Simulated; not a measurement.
# NbSc2SnB, r2SCAN: a self-consistent calculation at fixed positions

Program: an electronic-structure code (development build), plane waves with its own PAW datasets. The cell is a crystal's, with a point defect. It was generated, and needn't be a real material.

## Input

Lengths are in Å, energies in eV and positions fractional. Keys for the starting density, mixing and convergence are left out.

```yaml
crystal:
  lattice:
    - [4.426833, 0.005218, -0.03576]
    - [0.005218, 4.499922, -0.021222]
    - [-0.03576, -0.021222, 4.436569]
  atoms:
    - { symbol: Nb, position: [0.004275, 0.502859, 0.496942] }
    - { symbol: Sc, position: [0.502791, 0.996032, 0.49017] }
    - { symbol: Sc, position: [0.494204, 0.505771, 0.988888] }
    - { symbol: Sn, position: [0.992892, 0.999452, 0.993619] }
    - { symbol: B, position: [0.503942, 0.500987, 0.506536] }
kpoints:
  mp_grid: { grid: [4, 4, 4], shift: [0.0, 0.0, 0.5] }
magnetization:
  spin_polarized: false
scf:
  occupations: { method: fermi_dirac }
  lower_state_search: "off"
hamiltonian:
  pseudopotentials: { kind: paw }
  xc: r2scan
basis:
  ecutwfc: 500
```

## Result

- Free energy: -15042.2984 eV per cell, -3008.4597 eV per atom (its zero depends on the PAW datasets)
- Energy extrapolated to zero smearing: -15042.2522 eV per cell
- Valence electrons: 52
- k-points at the start of the run: 32
- Spin: not polarised

Electrons near each atom are the smooth valence density's integral over a sphere (radii in Å: Nb 1.40, Sc 1.40, Sn 1.40, B 1.15). The spheres may overlap, only waves up to 11 Å⁻¹ are summed, and the values aren't ionic charges.

| Atom | Electrons |
|---|---|
| Nb 1 | 11.36 |
| Sc 2 | 9.76 |
| Sc 3 | 9.81 |
| Sn 4 | 12.38 |
| B 5 | 3.25 |

Long-wave Fourier components of the smooth valence density, as its integral over the cell times exp(-iG·r), in electrons:

| h k l | d, Å | Re | Im |
|---|---|---|---|
| 0 1 0 | 4.500 | -1.08 | 0.74 |
| 0 0 1 | 4.436 | -1.07 | 0.41 |
| 1 0 0 | 4.426 | 1.27 | 0.12 |
| 0 1 -1 | 3.174 | 4.24 | 0.43 |
| 1 1 0 | 3.159 | 3.13 | 0.64 |
| 1 0 -1 | 3.159 | 3.12 | 0.10 |
| 1 -1 0 | 3.152 | 3.11 | 1.15 |
| 0 1 1 | 3.144 | 4.16 | -0.50 |
| 1 0 1 | 3.108 | 3.10 | 0.26 |
| 1 1 -1 | 2.596 | 22.6 | -1.00 |
| 1 -1 -1 | 2.575 | 22.4 | -0.73 |
| 1 -1 1 | 2.564 | 22.2 | 1.57 |
| 1 1 1 | 2.551 | 22.1 | 1.31 |
| 0 2 0 | 2.250 | 20.9 | -0.26 |

This state isn't known to be the ground state.
